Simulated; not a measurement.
# NiGeCa3, revPBE: a self-consistent calculation at fixed positions

Program: an electronic-structure code (development build), plane waves with its own PAW datasets. The cell is a known structure type with other elements put in, then strained and with its atoms displaced. It was generated, and needn't be a real material.

## Input

Lengths are in Å, energies in eV and positions fractional. Keys for the starting density, mixing and convergence are left out.

```yaml
crystal:
  lattice:
    - [4.771085, -0.016561, 0.010269]
    - [-0.016561, 4.793251, -0.01118]
    - [0.010269, -0.01118, 4.75904]
  atoms:
    - { symbol: Ni, position: [0.512224, 0.466369, 0.522517] }
    - { symbol: Ge, position: [0.040246, 0.031523, 0.951602] }
    - { symbol: Ca, position: [0.998616, 0.471213, 0.514475] }
    - { symbol: Ca, position: [0.540502, 0.959614, 0.512163] }
    - { symbol: Ca, position: [0.483742, 0.469301, 0.036303] }
kpoints:
  mp_grid: { grid: [4, 4, 4], shift: [0.0, 0.5, 0.0] }
magnetization:
  spin_polarized: false
scf:
  occupations: { method: fermi_dirac, width: 0.01 }
  lower_state_search: "off"
hamiltonian:
  pseudopotentials: { kind: paw }
  xc: revpbe
basis:
  ecutwfc: 420
```

## Result

- Free energy: -15600.5981 eV per cell, -3120.1196 eV per atom (its zero depends on the PAW datasets)
- Energy extrapolated to zero smearing: -15600.5972 eV per cell
- Valence electrons: 62
- k-points at the start of the run: 32
- Spin: not polarised

Electrons near each atom are the smooth valence density's integral over a sphere (radii in Å: Ni 1.38, Ge 1.40, Ca 1.40). The spheres may overlap, only waves up to 11 Å⁻¹ are summed, and the values aren't ionic charges.

| Atom | Electrons |
|---|---|
| Ni 1 | 18.16 |
| Ge 2 | 12.84 |
| Ca 3 | 8.80 |
| Ca 4 | 8.78 |
| Ca 5 | 8.79 |

Long-wave Fourier components of the smooth valence density, as its integral over the cell times exp(-iG·r), in electrons:

| h k l | d, Å | Re | Im |
|---|---|---|---|
| 0 1 0 | 4.793 | -11.6 | -6.67 |
| 1 0 0 | 4.771 | -11.7 | -0.57 |
| 0 0 1 | 4.759 | -12.2 | 5.43 |
| 1 -1 0 | 3.393 | 19.0 | -1.19 |
| 0 1 -1 | 3.385 | 17.2 | -2.91 |
| 1 0 1 | 3.377 | 18.1 | -3.30 |
| 1 1 0 | 3.370 | 17.3 | -1.99 |
| 0 1 1 | 3.369 | 18.6 | 1.80 |
| 1 0 -1 | 3.362 | 17.3 | -8.26 |
| 1 -1 1 | 2.771 | 11.3 | 1.80 |
| 1 -1 -1 | 2.755 | 10.7 | -3.18 |
| 1 1 -1 | 2.751 | 8.77 | -5.33 |
| 1 1 1 | 2.750 | 11.5 | -0.78 |
| 0 2 0 | 2.397 | 31.1 | 7.21 |

This state isn't known to be the ground state.
